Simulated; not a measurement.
# As4Cs, a composed functional: a self-consistent calculation at fixed positions

Program: an electronic-structure code (development build), plane waves with its own PAW datasets. The cell is a known structure type with other elements put in, then strained and with its atoms displaced. It was generated, and needn't be a real material.

## Input

Lengths are in Å, energies in eV and positions fractional. Keys for the starting density, mixing and convergence are left out.

```yaml
crystal:
  lattice:
    - [0.037948, 4.755301, -0.072335]
    - [4.901785, 0.037948, 0.12859]
    - [2.317448, 2.482363, -5.617971]
  atoms:
    - { symbol: As, position: [0.719061, 0.272734, 0.515268] }
    - { symbol: As, position: [0.265433, 0.745688, 0.526345] }
    - { symbol: As, position: [0.415933, 0.418208, 0.174464] }
    - { symbol: As, position: [0.662992, 0.603753, 0.714109] }
    - { symbol: Cs, position: [0.006387, 0.988799, 0.009399] }
kpoints:
  mp_grid: { grid: [4, 4, 3], shift: [0.5, 0.0, 0.0] }
magnetization:
  spin_polarized: false
scf:
  occupations: { method: cold, width: 0.2542 }
  lower_state_search: "off"
hamiltonian:
  pseudopotentials: { kind: paw }
  xc: { exchange: rpw86, correlation: pbe }
basis:
  ecutwfc: 420
```

## Result

- Free energy: -25279.0327 eV per cell, -5055.8065 eV per atom (its zero depends on the PAW datasets)
- Energy extrapolated to zero smearing: -25279.0257 eV per cell
- Valence electrons: 69
- k-points at the start of the run: 24
- Spin: not polarised

Electrons near each atom are the smooth valence density's integral over a sphere (radii in Å: As 1.40, Cs 1.40). The spheres may overlap, only waves up to 11 Å⁻¹ are summed, and the values aren't ionic charges.

| Atom | Electrons |
|---|---|
| As 1 | 13.91 |
| As 2 | 13.83 |
| As 3 | 13.80 |
| As 4 | 14.13 |
| Cs 5 | 6.72 |

Long-wave Fourier components of the smooth valence density, as its integral over the cell times exp(-iG·r), in electrons:

| h k l | d, Å | Re | Im |
|---|---|---|---|
| 0 0 1 | 5.638 | -16.6 | 4.10 |
| 0 1 0 | 4.582 | -17.3 | 1.90 |
| 1 0 1 | 4.429 | -9.49 | -2.81 |
| 0 1 1 | 4.406 | -8.84 | -4.50 |
| 1 0 0 | 4.332 | -15.2 | 3.83 |
| 1 1 1 | 3.440 | 3.97 | 3.63 |
| 1 -1 0 | 3.382 | 3.55 | -6.42 |
| 0 1 -1 | 3.062 | 13.7 | -3.09 |
| 1 0 2 | 2.994 | 8.12 | 5.05 |
| 1 -1 1 | 2.979 | 28.3 | 0.15 |
| 1 1 0 | 2.956 | 26.6 | -1.45 |
| 1 1 2 | 2.917 | 22.3 | -5.16 |
| 0 1 2 | 2.907 | 13.2 | 7.74 |
| 1 0 -1 | 2.905 | 14.8 | -6.27 |

This state isn't known to be the ground state.
